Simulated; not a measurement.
# Al2Si2Na2, RPBE: a self-consistent calculation at fixed positions

Program: an electronic-structure code (development build), plane waves with its own PAW datasets. The cell is disordered. It was generated, and needn't be a real material.

## Input

Lengths are in Å, energies in eV and positions fractional. Keys for the starting density, mixing and convergence are left out.

```yaml
crystal:
  lattice:
    - [5.714731, 0.353141, 0.117189]
    - [0.091346, 4.7033, -0.370714]
    - [-0.614441, 0.098256, 4.922979]
  atoms:
    - { symbol: Al, position: [0.832708, 0.463621, 0.759055] }
    - { symbol: Al, position: [0.015719, 0.87218, 0.070946] }
    - { symbol: Si, position: [0.481953, 0.70315, 0.986658] }
    - { symbol: Si, position: [0.14392, 0.372363, 0.154066] }
    - { symbol: Na, position: [0.229812, 0.07032, 0.623807] }
    - { symbol: Na, position: [0.630436, 0.212391, 0.260781] }
kpoints:
  mp_grid: { grid: [3, 4, 4], shift: [0.0, 0.0, 0.5] }
magnetization:
  spin_polarized: false
scf:
  occupations: { method: fermi_dirac, width: 0.0431 }
  lower_state_search: "off"
hamiltonian:
  pseudopotentials: { kind: paw }
  xc: rpbe
basis:
  ecutwfc: 420
```

## Result

- Free energy: -5333.9362 eV per cell, -888.9894 eV per atom (its zero depends on the PAW datasets)
- Energy extrapolated to zero smearing: -5333.9249 eV per cell
- Valence electrons: 32
- k-points at the start of the run: 24
- Spin: not polarised

Electrons near each atom are the smooth valence density's integral over a sphere (radii in Å: Al 1.40, Si 1.40, Na 1.40). The spheres may overlap, only waves up to 11 Å⁻¹ are summed, and the values aren't ionic charges.

| Atom | Electrons |
|---|---|
| Al 1 | 1.98 |
| Al 2 | 2.07 |
| Si 3 | 3.06 |
| Si 4 | 3.27 |
| Na 5 | 8.41 |
| Na 6 | 8.44 |

Long-wave Fourier components of the smooth valence density, as the integral over the cell of the density times exp(-iG·r), in electrons:

| h k l | d, Å | Re | Im |
|---|---|---|---|
| 1 0 0 | 5.681 | -2.68 | -3.16 |
| 0 0 1 | 4.929 | -0.49 | -3.24 |
| 0 1 0 | 4.697 | 5.87 | -9.39 |
| 1 0 -1 | 3.918 | -8.76 | -0.88 |
| 1 1 0 | 3.759 | 1.13 | -2.63 |
| 1 0 1 | 3.555 | 7.74 | 8.31 |
| 1 -1 0 | 3.496 | -1.85 | -7.59 |
| 0 1 -1 | 3.494 | 0.15 | 1.29 |
| 0 1 1 | 3.314 | -10.3 | 6.39 |
| 1 1 -1 | 3.156 | -9.67 | 7.92 |
| 1 -1 -1 | 2.880 | -3.21 | -2.55 |
| 1 1 1 | 2.845 | 11.5 | -0.91 |
| 2 0 0 | 2.841 | -5.98 | -8.60 |
| 1 -1 1 | 2.824 | -0.36 | 12.7 |

This state isn't known to be the ground state.
